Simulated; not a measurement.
# Sc6Sb2Fe, a composed functional +U: a self-consistent calculation at fixed positions

Program: an electronic-structure code (development build), plane waves with its own PAW datasets. The cell is strained, with displaced atoms. It was generated, and needn't be a real material.

## Input

Lengths are in Å, energies in eV and positions fractional. Keys for the starting density, mixing and convergence are left out.

```yaml
crystal:
  lattice:
    - [3.772157, 6.69325, 0.030756]
    - [-3.653753, 6.62489, 0.012781]
    - [0.009327, 0.013043, 3.915608]
  atoms:
    - { symbol: Sc, position: [0.252701, 0.765075, 0.002147] }
    - { symbol: Sc, position: [0.764536, 0.005108, 0.019702] }
    - { symbol: Sc, position: [0.992546, 0.225609, 0.024003] }
    - { symbol: Sb, position: [0.329937, 0.343288, 0.981015] }
    - { symbol: Sb, position: [0.64424, 0.667825, 0.01678] }
    - { symbol: Sc, position: [0.606287, 0.384467, 0.513223] }
    - { symbol: Sc, position: [0.379252, 0.008894, 0.528059] }
    - { symbol: Sc, position: [0.990414, 0.640922, 0.514183] }
    - { symbol: Fe, position: [0.98866, 0.999115, 0.494365] }
kpoints:
  mp_grid: { grid: [3, 3, 5], shift: [0.0, 0.5, 0.0] }
magnetization:
  spin_polarized: false
scf:
  occupations: { method: fermi_dirac }
  lower_state_search: "off"
hamiltonian:
  pseudopotentials: { kind: paw }
  xc: { exchange: r2scan, correlation: pbesol }
  hubbard:
    projectors: all-electron-ortho-atomic
    sites: [{ species: Sc, l: d, u_eff: 3.92 }]
basis:
  ecutwfc: 500
```

## Result

- Free energy: -30358.2135 eV per cell, -3373.1348 eV per atom (its zero depends on the PAW datasets)
- Energy extrapolated to zero smearing: -30358.0938 eV per cell
- Valence electrons: 112
- k-points at the start of the run: 23
- Spin: not polarised

Electrons near each atom are the smooth valence density's integral over a sphere (radii in Å: Sc 1.40, Sb 1.40, Fe 1.40). The spheres may overlap, only waves up to 11 Å⁻¹ are summed, and the values aren't ionic charges.

| Atom | Electrons |
|---|---|
| Sc 1 | 9.58 |
| Sc 2 | 9.57 |
| Sc 3 | 9.53 |
| Sb 4 | 13.46 |
| Sb 5 | 13.48 |
| Sc 6 | 9.40 |
| Sc 7 | 9.36 |
| Sc 8 | 9.35 |
| Fe 9 | 15.98 |

Eigenvalues of the Hubbard occupation matrices (for one spin):

- Sc 1 3d: 0.12 0.14 0.16 0.20 0.24
- Sc 2 3d: 0.14 0.14 0.17 0.19 0.22
- Sc 3 3d: 0.13 0.16 0.17 0.18 0.21
- Sc 6 3d: 0.14 0.15 0.17 0.18 0.23
- Sc 7 3d: 0.12 0.16 0.17 0.19 0.23
- Sc 8 3d: 0.13 0.15 0.16 0.18 0.22

Long-wave Fourier components of the smooth valence density, as its integral over the cell times exp(-iG·r), in electrons:

| h k l | d, Å | Re | Im |
|---|---|---|---|
| 1 1 0 | 6.658 | 12.2 | 1.06 |
| 1 0 0 | 6.535 | 5.78 | 0.19 |
| 0 1 0 | 6.436 | 9.41 | 0.85 |
| 0 0 1 | 3.916 | 8.39 | 0.14 |
| 2 1 0 | 3.841 | 16.8 | 8.47 |
| 1 2 0 | 3.780 | 17.6 | -3.68 |
| 1 -1 0 | 3.712 | 19.6 | -1.12 |
| 1 1 1 | 3.385 | -10.5 | -4.88 |
| 1 0 1 | 3.370 | -9.20 | -3.76 |
| 1 1 -1 | 3.365 | -6.75 | -1.28 |
| 1 0 -1 | 3.348 | -15.4 | 0.64 |
| 0 1 -1 | 3.346 | -12.3 | 1.09 |
| 0 1 1 | 3.344 | -10.4 | -1.36 |
| 2 2 0 | 3.329 | 0.48 | -1.03 |

This state isn't known to be the ground state.
